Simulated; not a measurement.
# Cs2HoKF6, a composed functional: a self-consistent calculation at fixed positions

Program: an electronic-structure code (development build), plane waves with its own PAW datasets. The cell is a known structure type with other elements put in, at an estimated volume. It was generated, and needn't be a real material.

## Input

Lengths are in Å, energies in eV and positions fractional. Keys for the starting density, mixing and convergence are left out.

```yaml
crystal:
  lattice:
    - [0.0, 4.706798, 4.706798]
    - [4.706798, 0.0, 4.706798]
    - [4.706798, 4.706798, 0.0]
  atoms:
    - { symbol: Cs, position: [0.25, 0.25, 0.25] }
    - { symbol: Cs, position: [0.75, 0.75, 0.75] }
    - { symbol: Ho, position: [0.0, 0.0, 0.0] }
    - { symbol: K, position: [0.5, 0.5, 0.5] }
    - { symbol: F, position: [0.784, 0.216, 0.216] }
    - { symbol: F, position: [0.216, 0.784, 0.216] }
    - { symbol: F, position: [0.216, 0.784, 0.784] }
    - { symbol: F, position: [0.784, 0.216, 0.784] }
    - { symbol: F, position: [0.216, 0.216, 0.784] }
    - { symbol: F, position: [0.784, 0.784, 0.216] }
kpoints:
  mp_grid: { grid: [4, 4, 4], shift: [0.0, 0.0, 0.0] }
magnetization:
  spin_polarized: false
scf:
  occupations: { method: fermi_dirac }
  lower_state_search: "off"
hamiltonian:
  pseudopotentials: { kind: paw }
  xc: { exchange: { b88: 0.23, pbe: 0.77 }, correlation: vwn5 }
basis:
  ecutwfc: 420
```

## Result

- Free energy: -29365.6432 eV per cell, -2936.5643 eV per atom (its zero depends on the PAW datasets)
- Energy extrapolated to zero smearing: -29365.3209 eV per cell
- Valence electrons: 90
- k-points at the start of the run: 8
- Spin: not polarised

Electrons near each atom are the smooth valence density's integral over a sphere (radii in Å: Cs 1.40, Ho 1.40, K 1.40, F 0.96). The spheres may overlap, only waves up to 11 Å⁻¹ are summed, and the values aren't ionic charges.

| Atom | Electrons |
|---|---|
| Cs 1 | 6.69 |
| Cs 2 | 6.69 |
| Ho 3 | 19.70 |
| K 4 | 7.86 |
| F 5 | 6.76 |
| F 6 | 6.76 |
| F 7 | 6.76 |
| F 8 | 6.76 |
| F 9 | 6.76 |
| F 10 | 6.76 |

Long-wave Fourier components of the smooth valence density, as its integral over the cell times exp(-iG·r), in electrons:

| h k l | d, Å | Re | Im |
|---|---|---|---|
| 0 0 1 | 5.435 | 19.0 | 0.00 |
| 0 1 0 | 5.435 | 19.0 | 0.00 |
| 1 0 0 | 5.435 | 19.0 | 0.00 |
| 1 1 1 | 5.435 | 19.0 | 0.00 |
| 0 1 1 | 4.707 | 26.9 | 0.00 |
| 1 0 1 | 4.707 | 26.9 | 0.00 |
| 1 1 0 | 4.707 | 26.9 | 0.00 |
| 0 1 -1 | 3.328 | 17.6 | 0.00 |
| 1 0 -1 | 3.328 | 17.6 | 0.00 |
| 1 1 2 | 3.328 | 17.6 | 0.00 |
| 1 2 1 | 3.328 | 17.6 | 0.00 |
| 1 -1 0 | 3.328 | 17.6 | 0.00 |
| 2 1 1 | 3.328 | 17.6 | 0.00 |
| 0 1 2 | 2.838 | 6.35 | 0.00 |

This state isn't known to be the ground state.
